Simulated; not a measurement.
# F12Tb4, PBE: a self-consistent calculation at fixed positions

Program: an electronic-structure code (development build), plane waves with its own PAW datasets. The cell is strained, with displaced atoms. It was generated, and needn't be a real material.

## Input

Lengths are in Å, energies in eV and positions fractional. Keys for the starting density, mixing and convergence are left out.

```yaml
crystal:
  lattice:
    - [6.244038, 0.058904, -0.109645]
    - [0.062847, 6.766503, 0.043258]
    - [-0.073804, 0.027291, 4.223124]
  atoms:
    - { symbol: F, position: [0.52726, 0.246834, 0.577115] }
    - { symbol: F, position: [0.985429, 0.748331, 0.063955] }
    - { symbol: F, position: [0.019126, 0.2446, 0.897059] }
    - { symbol: F, position: [0.478625, 0.751136, 0.403148] }
    - { symbol: Tb, position: [0.377605, 0.2579, 0.072808] }
    - { symbol: Tb, position: [0.128847, 0.765504, 0.542835] }
    - { symbol: Tb, position: [0.869086, 0.238203, 0.440568] }
    - { symbol: Tb, position: [0.636363, 0.755007, 0.952918] }
    - { symbol: F, position: [0.178641, 0.063893, 0.388385] }
    - { symbol: F, position: [0.333907, 0.930782, 0.856436] }
    - { symbol: F, position: [0.670142, 0.415957, 0.09059] }
    - { symbol: F, position: [0.836385, 0.564382, 0.612969] }
    - { symbol: F, position: [0.835522, 0.934037, 0.606468] }
    - { symbol: F, position: [0.658004, 0.081739, 0.095568] }
    - { symbol: F, position: [0.325869, 0.574736, 0.87233] }
    - { symbol: F, position: [0.175711, 0.42263, 0.401321] }
kpoints:
  mp_grid: { grid: [3, 3, 4], shift: [0.5, 0.5, 0.0] }
magnetization:
  spin_polarized: false
scf:
  occupations: { method: fermi_dirac }
  lower_state_search: "off"
hamiltonian:
  pseudopotentials: { kind: paw }
  xc: pbe
basis:
  ecutwfc: 420
```

## Result

- Free energy: -49479.4357 eV per cell, -3092.4647 eV per atom (its zero depends on the PAW datasets)
- Energy extrapolated to zero smearing: -49477.8658 eV per cell
- Valence electrons: 160
- k-points at the start of the run: 19
- Spin: not polarised

Electrons near each atom are the smooth valence density's integral over a sphere (radii in Å: F 0.96, Tb 1.40). The spheres may overlap, only waves up to 11 Å⁻¹ are summed, and the values aren't ionic charges.

| Atom | Electrons |
|---|---|
| F 1 | 6.77 |
| F 2 | 6.78 |
| F 3 | 6.77 |
| F 4 | 6.76 |
| Tb 5 | 17.01 |
| Tb 6 | 17.05 |
| Tb 7 | 17.02 |
| Tb 8 | 16.90 |
| F 9 | 6.80 |
| F 10 | 6.79 |
| F 11 | 6.80 |
| F 12 | 6.75 |
| F 13 | 6.80 |
| F 14 | 6.82 |
| F 15 | 6.77 |
| F 16 | 6.76 |

Long-wave Fourier components of the smooth valence density, as the integral over the cell of the density times exp(-iG·r), in electrons:

| h k l | d, Å | Re | Im |
|---|---|---|---|
| 0 1 0 | 6.765 | 3.19 | -1.26 |
| 1 0 0 | 6.240 | -0.48 | 0.35 |
| 1 1 0 | 4.631 | 2.89 | 2.00 |
| 1 -1 0 | 4.544 | -0.51 | -1.58 |
| 0 0 1 | 4.221 | -1.40 | -0.06 |
| 0 1 1 | 3.603 | -21.8 | 0.53 |
| 0 1 -1 | 3.560 | 16.2 | 0.23 |
| 1 0 -1 | 3.555 | -30.0 | 0.91 |
| 1 0 1 | 3.441 | -30.9 | 5.67 |
| 0 2 0 | 3.383 | -44.7 | 2.47 |
| 1 -1 -1 | 3.147 | 21.4 | 1.11 |
| 1 1 -1 | 3.146 | -24.8 | 1.58 |
| 2 0 0 | 3.120 | -4.44 | -0.04 |
| 1 1 1 | 3.094 | -20.8 | 1.97 |

This state isn't known to be the ground state. Spin polarisation was switched off, and a magnetic state may lie much lower.
